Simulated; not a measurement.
# Ag2Te4Ga2, a composed functional: a self-consistent calculation at fixed positions

Program: an electronic-structure code (development build), plane waves with its own PAW datasets. The cell is strained, with displaced atoms. It was generated, and needn't be a real material.

## Input

Lengths are in Å, energies in eV and positions fractional. Keys for the starting density, mixing and convergence are left out.

```yaml
crystal:
  lattice:
    - [0.075824, 6.462619, -0.034158]
    - [6.279514, 0.075824, -0.018345]
    - [3.195086, 3.301652, -6.086855]
  atoms:
    - { symbol: Ag, position: [0.999106, 0.027399, 0.967309] }
    - { symbol: Ag, position: [0.735807, 0.222816, 0.533567] }
    - { symbol: Te, position: [0.412556, 0.406329, 0.731399] }
    - { symbol: Te, position: [0.636923, 0.117392, 0.247542] }
    - { symbol: Te, position: [0.888076, 0.891163, 0.732933] }
    - { symbol: Te, position: [0.147623, 0.612116, 0.284223] }
    - { symbol: Ga, position: [0.505991, 0.499111, 0.990055] }
    - { symbol: Ga, position: [0.267624, 0.751034, 0.50699] }
kpoints:
  mp_grid: { grid: [3, 3, 3], shift: [0.0, 0.0, 0.5] }
magnetization:
  spin_polarized: false
scf:
  occupations: { method: fermi_dirac, width: 0.0126 }
  lower_state_search: "off"
hamiltonian:
  pseudopotentials: { kind: paw }
  xc: { exchange: r2scan, correlation: pbesol }
basis:
  ecutwfc: 500
```

## Result

- Free energy: -50835.1931 eV per cell, -6354.3991 eV per atom (its zero depends on the PAW datasets)
- Energy extrapolated to zero smearing: -50835.1931 eV per cell
- Valence electrons: 128
- k-points at the start of the run: 14
- Spin: not polarised

Electrons near each atom are the smooth valence density's integral over a sphere (radii in Å: Ag 1.40, Te 1.40, Ga 1.40). The spheres may overlap, only waves up to 11 Å⁻¹ are summed, and the values aren't ionic charges.

| Atom | Electrons |
|---|---|
| Ag 1 | 18.08 |
| Ag 2 | 18.23 |
| Te 3 | 14.27 |
| Te 4 | 14.18 |
| Te 5 | 14.24 |
| Te 6 | 14.15 |
| Ga 7 | 11.84 |
| Ga 8 | 12.00 |

Long-wave Fourier components of the smooth valence density, as the integral over the cell of the density times exp(-iG·r), in electrons:

| h k l | d, Å | Re | Im |
|---|---|---|---|
| 0 0 1 | 6.060 | -5.78 | 8.32 |
| 1 0 1 | 5.727 | 1.07 | -0.06 |
| 1 0 0 | 5.677 | 0.72 | 6.97 |
| 0 1 1 | 5.588 | 6.44 | 2.42 |
| 0 1 0 | 5.562 | 6.96 | -7.28 |
| 1 1 1 | 4.557 | 0.36 | 3.14 |
| 1 -1 0 | 4.450 | 0.24 | 8.63 |
| 1 1 2 | 3.663 | 40.6 | -42.3 |
| 1 1 0 | 3.622 | 54.9 | 42.1 |
| 1 -1 1 | 3.592 | 49.8 | 42.0 |
| 1 -1 -1 | 3.581 | 43.6 | -43.1 |
| 1 0 2 | 3.442 | 11.6 | 10.0 |
| 1 0 -1 | 3.409 | 8.98 | -3.30 |
| 0 1 2 | 3.406 | -1.52 | -5.00 |

This state isn't known to be the ground state.
